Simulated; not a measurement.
# Se4Nb2Na2, PBE: a self-consistent calculation at fixed positions

Program: an electronic-structure code (development build), plane waves with its own PAW datasets. The cell matches entry 1538426 of the Crystallography Open Database, at 1.020 times its volume per atom.

## Input

Lengths are in Å, energies in eV and positions fractional. Keys for the starting density, mixing and convergence are left out.

```yaml
crystal:
  lattice:
    - [1.749756, 3.030662, 0.0]
    - [-1.749756, 3.030662, 0.0]
    - [0.0, 0.0, 15.469935]
  atoms:
    - { symbol: Se, position: [0.3333, 0.3334, 0.141] }
    - { symbol: Se, position: [0.6666, 0.6667, 0.641] }
    - { symbol: Se, position: [0.3333, 0.3334, 0.359] }
    - { symbol: Se, position: [0.6667, 0.6667, 0.859] }
    - { symbol: Nb, position: [0.0, 0.0, 0.25] }
    - { symbol: Nb, position: [0.0, 0.0, 0.75] }
    - { symbol: Na, position: [0.0, 0.0, 0.0] }
    - { symbol: Na, position: [0.0, 0.0, 0.5] }
kpoints:
  mp_grid: { grid: [6, 6, 2], shift: [0.0, 0.0, 0.5] }
magnetization:
  spin_polarized: false
scf:
  occupations: { method: gaussian, width: 0.2957 }
  lower_state_search: "off"
hamiltonian:
  pseudopotentials: { kind: paw }
  xc: pbe
basis:
  ecutwfc: 420
```

## Result

- Free energy: -33961.8040 eV per cell, -4245.2255 eV per atom (its zero depends on the PAW datasets)
- Energy extrapolated to zero smearing: -33961.7946 eV per cell
- Valence electrons: 108
- k-points at the start of the run: 21
- Spin: not polarised

Electrons near each atom are the smooth valence density's integral over a sphere (radii in Å: Se 1.40, Nb 1.40, Na 1.40). The spheres may overlap, only waves up to 11 Å⁻¹ are summed, and the values aren't ionic charges.

| Atom | Electrons |
|---|---|
| Se 1 | 15.20 |
| Se 2 | 15.20 |
| Se 3 | 15.20 |
| Se 4 | 15.20 |
| Nb 5 | 11.36 |
| Nb 6 | 11.36 |
| Na 7 | 8.26 |
| Na 8 | 8.26 |

Long-wave Fourier components of the smooth valence density, as its integral over the cell times exp(-iG·r), in electrons:

| h k l | d, Å | Re | Im |
|---|---|---|---|
| 0 0 2 | 7.735 | -18.5 | 0.00 |
| 0 0 4 | 3.868 | -14.7 | 0.00 |
| 0 1 0 | 3.031 | 5.07 | 0.01 |
| 1 0 0 | 3.031 | 5.08 | 0.00 |
| 1 1 0 | 3.031 | 5.08 | 0.00 |
| 0 1 1 | 2.974 | -29.0 | 0.01 |
| 0 1 -1 | 2.974 | 29.0 | -0.01 |
| 1 0 1 | 2.974 | -29.0 | 0.00 |
| 1 0 -1 | 2.974 | 29.0 | 0.01 |
| 1 1 1 | 2.974 | 29.0 | 0.00 |
| 1 1 -1 | 2.974 | -29.0 | 0.01 |
| 0 1 2 | 2.822 | 4.59 | 0.00 |
| 0 1 -2 | 2.822 | 4.59 | 0.00 |
| 1 0 2 | 2.822 | 4.58 | 0.01 |

This state isn't known to be the ground state.
